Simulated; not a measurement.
# ThCl6Cs2, a composed functional: a self-consistent calculation at fixed positions

Program: an electronic-structure code (development build), plane waves with its own PAW datasets. The cell is strained, with displaced atoms. It was generated, and needn't be a real material.

## Input

Lengths are in Å, energies in eV and positions fractional. Keys for the starting density, mixing and convergence are left out.

```yaml
crystal:
  lattice:
    - [7.541666, 0.189018, -0.151402]
    - [-3.607138, 6.712217, 0.000421]
    - [-0.120064, -0.068933, 6.019748]
  atoms:
    - { symbol: Th, position: [0.996514, 8.2e-05, 0.999534] }
    - { symbol: Cl, position: [0.177476, 0.824149, 0.241337] }
    - { symbol: Cl, position: [0.174616, 0.3543, 0.259868] }
    - { symbol: Cl, position: [0.646137, 0.825377, 0.257441] }
    - { symbol: Cl, position: [0.819197, 0.176556, 0.744235] }
    - { symbol: Cl, position: [0.352742, 0.169403, 0.74348] }
    - { symbol: Cl, position: [0.823474, 0.635991, 0.740923] }
    - { symbol: Cs, position: [0.333185, 0.669278, 0.753354] }
    - { symbol: Cs, position: [0.668955, 0.342648, 0.249985] }
kpoints:
  mp_grid: { grid: [3, 3, 3], shift: [0.5, 0.0, 0.0] }
magnetization:
  spin_polarized: false
scf:
  occupations: { method: fermi_dirac }
  lower_state_search: "off"
hamiltonian:
  pseudopotentials: { kind: paw }
  xc: { exchange: { rpbe: 0.77, pbe: 0.23 }, correlation: pbe }
basis:
  ecutwfc: 420
```

## Result

- Free energy: -31117.3312 eV per cell, -3457.4812 eV per atom (its zero depends on the PAW datasets)
- Energy extrapolated to zero smearing: -31117.3312 eV per cell
- Valence electrons: 72
- k-points at the start of the run: 14
- Spin: not polarised

Electrons near each atom are the smooth valence density's integral over a sphere (radii in Å: Th 1.40, Cl 1.28, Cs 1.40). The spheres may overlap, only waves up to 11 Å⁻¹ are summed, and the values aren't ionic charges.

| Atom | Electrons |
|---|---|
| Th 1 | 8.38 |
| Cl 2 | 6.24 |
| Cl 3 | 6.21 |
| Cl 4 | 6.21 |
| Cl 5 | 6.23 |
| Cl 6 | 6.20 |
| Cl 7 | 6.21 |
| Cs 8 | 6.69 |
| Cs 9 | 6.70 |

Long-wave Fourier components of the smooth valence density, as its integral over the cell times exp(-iG·r), in electrons:

| h k l | d, Å | Re | Im |
|---|---|---|---|
| 0 1 0 | 6.799 | 5.40 | 0.10 |
| 1 0 0 | 6.727 | 5.61 | 0.31 |
| 1 -1 0 | 6.457 | 4.80 | -0.31 |
| 0 0 1 | 6.015 | 7.51 | 0.05 |
| 1 0 -1 | 4.589 | 7.99 | -0.22 |
| 0 1 -1 | 4.553 | 5.46 | 0.28 |
| 0 1 1 | 4.459 | 8.29 | 0.76 |
| 1 -1 -1 | 4.454 | 4.36 | 0.55 |
| 1 0 1 | 4.386 | 5.21 | -0.54 |
| 1 -1 1 | 4.350 | 7.59 | -0.89 |
| 1 1 0 | 3.970 | 5.71 | -0.75 |
| 1 -2 0 | 3.803 | 5.46 | 0.81 |
| 2 -1 0 | 3.765 | 5.31 | 0.16 |
| 0 2 0 | 3.400 | -10.0 | 0.01 |

This state isn't known to be the ground state.
